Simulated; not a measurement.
# Al15N16, r2SCAN: a self-consistent calculation at fixed positions

Program: an electronic-structure code (development build), plane waves with its own PAW datasets. The cell is a crystal's, with a point defect. It was generated, and needn't be a real material.

## Input

Lengths are in Å, energies in eV and positions fractional. Keys for the starting density, mixing and convergence are left out.

```yaml
crystal:
  lattice:
    - [-4.35508501, 4.35508501, 4.35508501]
    - [4.35508501, -4.35508501, 4.35508501]
    - [4.35508501, 4.35508501, -4.35508501]
  atoms:
    - { symbol: Al, position: [0.0, 0.25, 0.75] }
    - { symbol: Al, position: [0.0, 0.5, 0.5] }
    - { symbol: Al, position: [0.0, 0.75, 0.25] }
    - { symbol: Al, position: [0.25, 0.0, 0.75] }
    - { symbol: Al, position: [0.25, 0.25, 0.5] }
    - { symbol: Al, position: [0.25, 0.5, 0.25] }
    - { symbol: Al, position: [0.25, 0.75, 0.0] }
    - { symbol: Al, position: [0.5, 0.0, 0.5] }
    - { symbol: Al, position: [0.5, 0.25, 0.25] }
    - { symbol: Al, position: [0.5, 0.5, 0.0] }
    - { symbol: Al, position: [0.5, 0.75, 0.75] }
    - { symbol: Al, position: [0.75, 0.0, 0.25] }
    - { symbol: Al, position: [0.75, 0.25, 0.0] }
    - { symbol: Al, position: [0.75, 0.5, 0.75] }
    - { symbol: Al, position: [0.75, 0.75, 0.5] }
    - { symbol: "N", position: [0.25, 0.25, 0.25], spin: 0.75 }
    - { symbol: "N", position: [0.25, 0.5, 0.0] }
    - { symbol: "N", position: [0.25, 0.75, 0.75] }
    - { symbol: "N", position: [0.25, 0.0, 0.5] }
    - { symbol: "N", position: [0.5, 0.25, 0.0] }
    - { symbol: "N", position: [0.5, 0.5, 0.75] }
    - { symbol: "N", position: [0.5, 0.75, 0.5] }
    - { symbol: "N", position: [0.5, 0.0, 0.25] }
    - { symbol: "N", position: [0.75, 0.25, 0.75] }
    - { symbol: "N", position: [0.75, 0.5, 0.5] }
    - { symbol: "N", position: [0.75, 0.75, 0.25] }
    - { symbol: "N", position: [0.75, 0.0, 0.0], spin: 0.75 }
    - { symbol: "N", position: [0.0, 0.25, 0.5] }
    - { symbol: "N", position: [0.0, 0.5, 0.25] }
    - { symbol: "N", position: [0.0, 0.75, 0.0], spin: 0.75 }
    - { symbol: "N", position: [0.0, 0.0, 0.75], spin: 0.75 }
kpoints:
  mp_grid: { grid: [3, 3, 3], shift: [0.0, 0.0, 0.0] }
magnetization:
  spin_polarized: true
scf:
  occupations: { method: fermi_dirac }
hamiltonian:
  pseudopotentials: { kind: paw }
  xc: r2scan
basis:
  ecutwfc: 500
```

## Result

- Free energy: -14304.4625 eV per cell, -461.4343 eV per atom (its zero depends on the PAW datasets)
- Energy extrapolated to zero smearing: -14304.4617 eV per cell
- Valence electrons: 125
- k-points at the start of the run: 4
- Spin: collinear
- Total spin moment of the cell: about 3.0 μB

Electrons near each atom are the smooth valence density's integral over a sphere (radii in Å: Al 1.40, N 1.02). The spheres may overlap, only waves up to 11 Å⁻¹ are summed, and the values aren't ionic charges. The spin moments are the program's own, from other spheres that don't overlap.

| Atom | Electrons | Spin moment, μB |
|---|---|---|
| Al 1 | 3.49 | 0.00 |
| Al 2 | 3.49 | 0.00 |
| Al 3 | 3.49 | 0.00 |
| Al 4 | 3.49 | 0.00 |
| Al 5 | 3.49 | 0.00 |
| Al 6 | 3.49 | 0.00 |
| Al 7 | 3.49 | 0.00 |
| Al 8 | 3.49 | 0.00 |
| Al 9 | 3.49 | 0.00 |
| Al 10 | 3.49 | 0.00 |
| Al 11 | 3.49 | 0.00 |
| Al 12 | 3.49 | 0.00 |
| Al 13 | 3.49 | 0.00 |
| Al 14 | 3.49 | 0.00 |
| Al 15 | 3.49 | 0.00 |
| N 16 | 4.93 | 0.50 |
| N 17 | 5.22 | 0.02 |
| N 18 | 5.22 | 0.02 |
| N 19 | 5.22 | 0.02 |
| N 20 | 5.22 | 0.02 |
| N 21 | 5.22 | 0.02 |
| N 22 | 5.22 | 0.02 |
| N 23 | 5.22 | 0.02 |
| N 24 | 5.22 | 0.02 |
| N 25 | 5.22 | 0.02 |
| N 26 | 5.22 | 0.02 |
| N 27 | 4.93 | 0.50 |
| N 28 | 5.22 | 0.02 |
| N 29 | 5.22 | 0.02 |
| N 30 | 4.93 | 0.50 |
| N 31 | 4.93 | 0.50 |

Long-wave Fourier components of the smooth valence density, as its integral over the cell times exp(-iG·r), in electrons:

| h k l | d, Å | Re | Im |
|---|---|---|---|
| 0 0 1 | 6.159 | -1.98 | 0.00 |
| 0 1 0 | 6.159 | -1.98 | 0.00 |
| 0 1 -1 | 6.159 | -1.98 | 0.00 |
| 1 0 0 | 6.159 | -1.98 | 0.00 |
| 1 0 -1 | 6.159 | -1.98 | 0.00 |
| 1 -1 0 | 6.159 | -1.98 | 0.00 |
| 1 1 -1 | 4.355 | -1.24 | 0.00 |
| 1 -1 1 | 4.355 | -1.24 | 0.00 |
| 1 -1 -1 | 4.355 | -1.24 | 0.00 |
| 0 1 1 | 3.556 | -0.85 | -0.18 |
| 0 1 -2 | 3.556 | -0.85 | -0.18 |
| 1 0 1 | 3.556 | -0.85 | -0.18 |
| 1 0 -2 | 3.556 | -0.85 | -0.18 |
| 1 -2 0 | 3.556 | -0.85 | -0.18 |

This state isn't known to be the ground state.
